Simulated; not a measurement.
# Eu4Cd2As3Ge, PBE: a self-consistent calculation at fixed positions

Program: an electronic-structure code (development build), plane waves with its own PAW datasets. The cell is a crystal's, with a point defect. It was generated, and needn't be a real material.

## Input

Lengths are in Å, energies in eV and positions fractional. Keys for the starting density, mixing and convergence are left out.

```yaml
crystal:
  lattice:
    - [4.415478, 0.134386, -0.070005]
    - [1.952888, -8.164634, 0.221292]
    - [0.11818, 0.22815, -7.608813]
  atoms:
    - { symbol: Eu, position: [0.275589, 0.398012, 0.393063] }
    - { symbol: Eu, position: [0.668499, 0.616765, 0.914477] }
    - { symbol: Eu, position: [0.451522, 0.060565, 0.743273] }
    - { symbol: Eu, position: [0.545136, 0.931589, 0.238273] }
    - { symbol: Cd, position: [0.152961, 0.864806, 0.56878] }
    - { symbol: Cd, position: [0.931836, 0.217066, 0.044446] }
    - { symbol: As, position: [0.043433, 0.84985, 0.92662] }
    - { symbol: As, position: [0.968351, 0.098653, 0.448215] }
    - { symbol: As, position: [0.319474, 0.347616, 0.930844] }
    - { symbol: Ge, position: [0.696344, 0.65992, 0.47163] }
kpoints:
  mp_grid: { grid: [4, 3, 3], shift: [0.5, 0.0, 0.5] }
magnetization:
  spin_polarized: false
scf:
  occupations: { method: fermi_dirac }
  lower_state_search: "off"
hamiltonian:
  pseudopotentials: { kind: paw }
  xc: pbe
basis:
  ecutwfc: 420
```

## Result

- Free energy: -70416.8493 eV per cell, -7041.6849 eV per atom (its zero depends on the PAW datasets)
- Energy extrapolated to zero smearing: -70415.0985 eV per cell
- Valence electrons: 167
- k-points at the start of the run: 18
- Spin: not polarised

Electrons near each atom are the smooth valence density's integral over a sphere (radii in Å: Eu 1.40, Cd 1.40, As 1.40, Ge 1.40). The spheres may overlap, only waves up to 11 Å⁻¹ are summed, and the values aren't ionic charges.

| Atom | Electrons |
|---|---|
| Eu 1 | 14.67 |
| Eu 2 | 14.74 |
| Eu 3 | 14.89 |
| Eu 4 | 14.77 |
| Cd 5 | 19.15 |
| Cd 6 | 18.84 |
| As 7 | 14.11 |
| As 8 | 14.35 |
| As 9 | 14.23 |
| Ge 10 | 12.87 |

Long-wave Fourier components of the smooth valence density, as its integral over the cell times exp(-iG·r), in electrons:

| h k l | d, Å | Re | Im |
|---|---|---|---|
| 0 1 0 | 8.209 | 25.4 | 0.43 |
| 0 0 1 | 7.596 | 1.65 | 6.36 |
| 0 1 -1 | 5.749 | -0.42 | -20.5 |
| 0 1 1 | 5.417 | -20.3 | -12.8 |
| 1 0 0 | 4.322 | 6.96 | -9.28 |
| 1 1 0 | 4.195 | 0.20 | -12.6 |
| 0 2 0 | 4.105 | -3.94 | 10.7 |
| 1 0 1 | 3.829 | 9.99 | 8.80 |
| 0 0 2 | 3.798 | 42.2 | 27.8 |
| 0 2 -1 | 3.705 | -25.0 | 3.83 |
| 1 1 1 | 3.691 | -7.42 | 5.72 |
| 1 0 -1 | 3.688 | -9.73 | 12.5 |
| 1 1 -1 | 3.654 | -0.25 | -4.44 |
| 1 -1 0 | 3.538 | 27.4 | 1.63 |

This state isn't known to be the ground state.
